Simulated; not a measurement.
# Fe2Cl4, PBE: a self-consistent calculation at fixed positions

Program: an electronic-structure code (development build), plane waves with its own PAW datasets. The cell is a known structure type with other elements put in, then strained and with its atoms displaced. It was generated, and needn't be a real material.

## Input

Lengths are in Å, energies in eV and positions fractional. Keys for the starting density, mixing and convergence are left out.

```yaml
crystal:
  lattice:
    - [6.073815, -0.087805, -0.241211]
    - [-0.087805, 6.176766, 0.003349]
    - [-0.163851, 0.002275, 4.015833]
  atoms:
    - { symbol: Fe, position: [0.0029, 0.985389, 0.980416] }
    - { symbol: Fe, position: [0.500084, 0.481264, 0.481465] }
    - { symbol: Cl, position: [0.306567, 0.310532, 0.023124] }
    - { symbol: Cl, position: [0.211403, 0.79008, 0.468983] }
    - { symbol: Cl, position: [0.686311, 0.688873, 0.955852] }
    - { symbol: Cl, position: [0.797856, 0.171568, 0.520303] }
kpoints:
  mp_grid: { grid: [3, 3, 5], shift: [0.0, 0.0, 0.5] }
magnetization:
  spin_polarized: false
scf:
  occupations: { method: fermi_dirac }
  lower_state_search: "off"
hamiltonian:
  pseudopotentials: { kind: paw }
  xc: pbe
basis:
  ecutwfc: 420
```

## Result

- Free energy: -13278.6378 eV per cell, -2213.1063 eV per atom (its zero depends on the PAW datasets)
- Energy extrapolated to zero smearing: -13278.3903 eV per cell
- Valence electrons: 60
- k-points at the start of the run: 23
- Spin: not polarised

Electrons near each atom are the smooth valence density's integral over a sphere (radii in Å: Fe 1.40, Cl 1.28). The spheres may overlap, only waves up to 11 Å⁻¹ are summed, and the values aren't ionic charges.

| Atom | Electrons |
|---|---|
| Fe 1 | 14.91 |
| Fe 2 | 15.03 |
| Cl 3 | 6.15 |
| Cl 4 | 6.11 |
| Cl 5 | 6.13 |
| Cl 6 | 6.12 |

Long-wave Fourier components of the smooth valence density, as the integral over the cell of the density times exp(-iG·r), in electrons:

| h k l | d, Å | Re | Im |
|---|---|---|---|
| 0 1 0 | 6.175 | -0.10 | 0.16 |
| 1 0 0 | 6.057 | -1.19 | -0.44 |
| 1 -1 0 | 4.387 | 28.3 | -1.60 |
| 1 1 0 | 4.263 | 28.7 | 3.23 |
| 0 0 1 | 4.006 | -0.13 | 0.38 |
| 1 0 -1 | 3.472 | 21.9 | -3.01 |
| 0 1 -1 | 3.362 | 18.5 | -0.64 |
| 0 1 1 | 3.360 | 17.2 | 4.79 |
| 1 0 1 | 3.224 | 15.8 | 2.23 |
| 0 2 0 | 3.087 | 12.3 | 3.52 |
| 1 -1 -1 | 3.047 | 13.1 | -1.45 |
| 2 0 0 | 3.029 | 11.8 | -0.27 |
| 1 1 -1 | 3.006 | -12.7 | -0.72 |
| 1 -1 1 | 2.877 | 10.8 | 0.17 |

This state isn't known to be the ground state. Spin polarisation was switched off, and a magnetic state may lie much lower.
